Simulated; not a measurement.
# SnSe4Cu2Hg, PBE: a self-consistent calculation at fixed positions

Program: an electronic-structure code (development build), plane waves with its own PAW datasets. The cell is strained, with displaced atoms. It was generated, and needn't be a real material.

## Input

Lengths are in Å, energies in eV and positions fractional. Keys for the starting density, mixing and convergence are left out.

```yaml
crystal:
  lattice:
    - [-0.202514, 5.716142, 0.062209]
    - [5.895223, -0.202514, -0.250309]
    - [3.091517, 2.695884, -5.852209]
  atoms:
    - { symbol: Sn, position: [0.484684, 0.44478, 0.018889] }
    - { symbol: Se, position: [0.410961, 0.331823, 0.787544] }
    - { symbol: Se, position: [0.673056, 0.120605, 0.282068] }
    - { symbol: Se, position: [0.90802, 0.876701, 0.711791] }
    - { symbol: Se, position: [0.077826, 0.581405, 0.312858] }
    - { symbol: Cu, position: [0.73615, 0.237502, 0.524011] }
    - { symbol: Cu, position: [0.207678, 0.734243, 0.462882] }
    - { symbol: Hg, position: [0.995571, 0.016525, 0.032707] }
kpoints:
  mp_grid: { grid: [4, 4, 3], shift: [0.0, 0.5, 0.0] }
magnetization:
  spin_polarized: false
scf:
  occupations: { method: fermi_dirac }
  lower_state_search: "off"
hamiltonian:
  pseudopotentials: { kind: paw }
  xc: pbe
basis:
  ecutwfc: 420
```

## Result

- Free energy: -54962.7355 eV per cell, -6870.3419 eV per atom (its zero depends on the PAW datasets)
- Energy extrapolated to zero smearing: -54962.7132 eV per cell
- Valence electrons: 136
- k-points at the start of the run: 24
- Spin: not polarised

Electrons near each atom are the smooth valence density's integral over a sphere (radii in Å: Sn 1.40, Se 1.40, Cu 1.40, Hg 1.40). The spheres may overlap, only waves up to 11 Å⁻¹ are summed, and the values aren't ionic charges.

| Atom | Electrons |
|---|---|
| Sn 1 | 12.43 |
| Se 2 | 15.48 |
| Se 3 | 15.21 |
| Se 4 | 14.99 |
| Se 5 | 15.60 |
| Cu 6 | 18.92 |
| Cu 7 | 18.88 |
| Hg 8 | 18.77 |

Long-wave Fourier components of the smooth valence density, as its integral over the cell times exp(-iG·r), in electrons:

| h k l | d, Å | Re | Im |
|---|---|---|---|
| 0 0 1 | 5.742 | -14.1 | -5.72 |
| 0 1 1 | 5.413 | 9.90 | -8.37 |
| 1 0 0 | 5.144 | 14.3 | 5.92 |
| 1 0 1 | 5.075 | -7.12 | -13.3 |
| 0 1 0 | 5.057 | 6.80 | -10.5 |
| 1 -1 0 | 4.238 | -8.51 | -8.18 |
| 1 1 1 | 3.958 | -7.12 | -11.8 |
| 1 -1 -1 | 3.536 | 48.4 | -40.5 |
| 0 1 2 | 3.337 | -3.94 | -14.8 |
| 1 1 2 | 3.329 | 34.1 | -37.4 |
| 1 -1 1 | 3.297 | 67.6 | 40.3 |
| 1 0 -1 | 3.204 | -4.58 | 2.93 |
| 1 1 0 | 3.193 | 48.3 | 53.2 |
| 1 0 2 | 3.154 | 20.3 | -9.43 |

This state isn't known to be the ground state.
